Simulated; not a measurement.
# Ti2Ge2Dy2, r2SCAN: a self-consistent calculation at fixed positions

Program: an electronic-structure code (development build), plane waves with its own PAW datasets. The cell is strained, with displaced atoms. It was generated, and needn't be a real material.

## Input

Lengths are in Å, energies in eV and positions fractional. Keys for the starting density, mixing and convergence are left out.

```yaml
crystal:
  lattice:
    - [4.110315, -0.000448, 0.000353]
    - [-0.000448, 4.109915, -0.00012]
    - [0.000666, -0.000226, 7.748619]
  atoms:
    - { symbol: Ti, position: [0.736414, 0.266042, 0.998922] }
    - { symbol: Ti, position: [0.244855, 0.765059, 0.993438] }
    - { symbol: Ge, position: [0.246259, 0.226323, 0.255436] }
    - { symbol: Ge, position: [0.722361, 0.750017, 0.734685] }
    - { symbol: Dy, position: [0.2482, 0.200824, 0.64825] }
    - { symbol: Dy, position: [0.774346, 0.765181, 0.335451] }
kpoints:
  mp_grid: { grid: [5, 5, 3], shift: [0.0, 0.0, 0.5] }
magnetization:
  spin_polarized: false
scf:
  occupations: { method: fermi_dirac }
  lower_state_search: standard
hamiltonian:
  pseudopotentials: { kind: paw }
  xc: r2scan
basis:
  ecutwfc: 500
```

## Result

- Free energy: -34845.2343 eV per cell, -5807.5390 eV per atom (its zero depends on the PAW datasets)
- Energy extrapolated to zero smearing: -34844.8862 eV per cell
- Valence electrons: 92
- k-points at the start of the run: 38
- Spin: not polarised

Electrons near each atom are the smooth valence density's integral over a sphere (radii in Å: Ti 1.40, Ge 1.40, Dy 1.40). The spheres may overlap, only waves up to 11 Å⁻¹ are summed, and the values aren't ionic charges.

| Atom | Electrons |
|---|---|
| Ti 1 | 10.71 |
| Ti 2 | 10.73 |
| Ge 3 | 13.16 |
| Ge 4 | 13.14 |
| Dy 5 | 17.85 |
| Dy 6 | 17.87 |

Long-wave Fourier components of the smooth valence density, as its integral over the cell times exp(-iG·r), in electrons:

| h k l | d, Å | Re | Im |
|---|---|---|---|
| 0 0 1 | 7.749 | -0.01 | -0.56 |
| 1 0 0 | 4.110 | 0.30 | -0.37 |
| 0 1 0 | 4.110 | 7.74 | 0.78 |
| 0 0 2 | 3.874 | -16.1 | -1.71 |
| 1 0 1 | 3.631 | 1.03 | -3.23 |
| 0 1 -1 | 3.631 | -4.81 | -0.57 |
| 1 0 -1 | 3.631 | -3.99 | 4.48 |
| 0 1 1 | 3.631 | -1.95 | 0.91 |
| 1 -1 0 | 2.907 | 29.2 | -6.03 |
| 1 1 0 | 2.906 | -28.5 | -4.73 |
| 1 0 2 | 2.820 | -18.9 | -0.08 |
| 0 1 -2 | 2.819 | 16.4 | 0.02 |
| 0 1 2 | 2.819 | -22.4 | -4.76 |
| 1 0 -2 | 2.819 | 19.0 | -3.74 |

This state isn't known to be the ground state.
